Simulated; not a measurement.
# Sn2FeSc6, r2SCAN: a self-consistent calculation at fixed positions

Program: an electronic-structure code (development build), plane waves with its own PAW datasets. The cell is a known structure type with other elements put in, then strained and with its atoms displaced. It was generated, and needn't be a real material.

## Input

Lengths are in Å, energies in eV and positions fractional. Keys for the starting density, mixing and convergence are left out.

```yaml
crystal:
  lattice:
    - [3.720381, 6.445359, 0.000602]
    - [-3.723134, 6.446949, -0.008439]
    - [0.004612, -0.002308, 3.790501]
  atoms:
    - { symbol: Sn, position: [0.333249, 0.352769, 0.007078] }
    - { symbol: Sn, position: [0.629036, 0.699605, 0.938271] }
    - { symbol: Fe, position: [0.985713, 0.048833, 0.588361] }
    - { symbol: Sc, position: [0.584727, 0.391457, 0.487572] }
    - { symbol: Sc, position: [0.387454, 0.003378, 0.497734] }
    - { symbol: Sc, position: [0.993868, 0.576567, 0.537589] }
    - { symbol: Sc, position: [0.208106, 0.773081, 0.941425] }
    - { symbol: Sc, position: [0.744866, 0.03581, 0.962329] }
    - { symbol: Sc, position: [0.986737, 0.286052, 0.033701] }
kpoints:
  mp_grid: { grid: [3, 3, 5], shift: [0.0, 0.5, 0.5] }
magnetization:
  spin_polarized: false
scf:
  occupations: { method: fermi_dirac }
  lower_state_search: "off"
hamiltonian:
  pseudopotentials: { kind: paw }
  xc: r2scan
basis:
  ecutwfc: 500
```

## Result

- Free energy: -29408.3096 eV per cell, -3267.5900 eV per atom (its zero depends on the PAW datasets)
- Energy extrapolated to zero smearing: -29408.1808 eV per cell
- Valence electrons: 110
- k-points at the start of the run: 23
- Spin: not polarised

Electrons near each atom are the smooth valence density's integral over a sphere (radii in Å: Sn 1.40, Fe 1.40, Sc 1.40). The spheres may overlap, only waves up to 11 Å⁻¹ are summed, and the values aren't ionic charges.

| Atom | Electrons |
|---|---|
| Sn 1 | 12.72 |
| Sn 2 | 12.61 |
| Fe 3 | 15.98 |
| Sc 4 | 9.62 |
| Sc 5 | 9.56 |
| Sc 6 | 9.56 |
| Sc 7 | 9.72 |
| Sc 8 | 9.75 |
| Sc 9 | 9.75 |

Long-wave Fourier components of the smooth valence density, as its integral over the cell times exp(-iG·r), in electrons:

| h k l | d, Å | Re | Im |
|---|---|---|---|
| 0 1 0 | 6.447 | 5.19 | -6.44 |
| 1 1 0 | 6.446 | 7.29 | -2.20 |
| 1 0 0 | 6.445 | 5.96 | -0.28 |
| 0 0 1 | 3.791 | 7.23 | 14.2 |
| 1 2 0 | 3.722 | 20.0 | -9.59 |
| 1 -1 0 | 3.722 | 9.85 | 6.09 |
| 2 1 0 | 3.721 | 14.3 | -0.41 |
| 0 1 -1 | 3.272 | -1.45 | -3.01 |
| 1 0 1 | 3.269 | -10.2 | 4.71 |
| 1 1 -1 | 3.269 | -7.10 | -1.69 |
| 1 1 1 | 3.266 | -5.42 | 10.1 |
| 1 0 -1 | 3.265 | -5.49 | -6.49 |
| 0 1 1 | 3.264 | -13.5 | 9.97 |
| 0 2 0 | 3.224 | 5.77 | -0.97 |

This state isn't known to be the ground state.
